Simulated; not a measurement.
# Co6Lu2B4, a composed functional: a self-consistent calculation at fixed positions

Program: an electronic-structure code (development build), plane waves with its own PAW datasets. The cell is a slab in vacuum. It was generated, and needn't be a real material.

## Input

Lengths are in Å, energies in eV and positions fractional. Keys for the starting density, mixing and convergence are left out.

```yaml
crystal:
  lattice:
    - [5.379529, 0.0, 0.0]
    - [2.691259, -5.531495, 0.0]
    - [0.0, 0.0, 21.77964406]
  atoms:
    - { symbol: Co, position: [0.490056, 0.408346, 0.44514317] }
    - { symbol: Co, position: [0.717049, 0.107623, 0.56486455] }
    - { symbol: Co, position: [0.608093, 0.753303, 0.50139659] }
    - { symbol: Co, position: [0.76227, 0.425018, 0.60972732] }
    - { symbol: Co, position: [0.063814, 0.39384, 0.44474662] }
    - { symbol: Co, position: [0.263954, 0.077205, 0.54148611] }
    - { symbol: Lu, position: [0.044999, 0.885523, 0.43112864] }
    - { symbol: Lu, position: [0.24068, 0.593839, 0.56532974] }
    - { symbol: B, position: [0.405812, 0.134868, 0.48203096] }
    - { symbol: B, position: [0.542469, 0.849694, 0.60588179] }
    - { symbol: B, position: [0.675669, 0.669825, 0.39027268] }
    - { symbol: B, position: [0.801618, 0.382162, 0.50849116] }
kpoints:
  mp_grid: { grid: [4, 3, 1], shift: [0.0, 0.0, 0.0] }
magnetization:
  spin_polarized: false
scf:
  occupations: { method: methfessel_paxton, width: 0.0295 }
  lower_state_search: "off"
hamiltonian:
  pseudopotentials: { kind: paw }
  xc: { exchange: r2scan, correlation: pbe }
efield:
  axis: 3
  dipole_correction: true
basis:
  ecutwfc: 500
```

## Result

- Free energy: -60882.1168 eV per cell, -5073.5097 eV per atom (its zero depends on the PAW datasets)
- Energy extrapolated to zero smearing: -60882.1164 eV per cell
- Valence electrons: 164
- k-points at the start of the run: 7
- Spin: not polarised

Electrons near each atom are the smooth valence density's integral over a sphere (radii in Å: Co 1.39, Lu 1.40, B 1.15). The spheres may overlap, only waves up to 11 Å⁻¹ are summed, and the values aren't ionic charges.

| Atom | Electrons |
|---|---|
| Co 1 | 16.70 |
| Co 2 | 16.53 |
| Co 3 | 16.88 |
| Co 4 | 16.44 |
| Co 5 | 16.86 |
| Co 6 | 17.37 |
| Lu 7 | 22.64 |
| Lu 8 | 22.73 |
| B 9 | 3.51 |
| B 10 | 2.40 |
| B 11 | 2.14 |
| B 12 | 2.81 |

Long-wave Fourier components of the smooth valence density, as its integral over the cell times exp(-iG·r), in electrons:

| h k l | d, Å | Re | Im |
|---|---|---|---|
| 0 0 1 | 21.780 | -149 | 9.75 |
| 0 0 2 | 10.890 | 110 | -14.7 |
| 0 0 3 | 7.260 | -58.3 | 12.5 |
| 0 1 0 | 5.532 | -14.5 | 0.72 |
| 0 0 4 | 5.445 | 9.18 | -4.68 |
| 0 1 1 | 5.361 | 16.3 | -5.56 |
| 0 1 -1 | 5.361 | 6.31 | 3.26 |
| 0 1 2 | 4.932 | -10.8 | 7.58 |
| 0 1 -2 | 4.932 | 4.18 | -2.81 |
| 1 1 0 | 4.838 | 17.6 | 2.74 |
| 1 0 0 | 4.837 | 0.72 | -6.14 |
| 1 1 1 | 4.723 | -9.32 | -1.87 |
| 1 1 -1 | 4.723 | -19.1 | -4.77 |
| 1 0 1 | 4.722 | -6.96 | -0.81 |

This state isn't known to be the ground state.
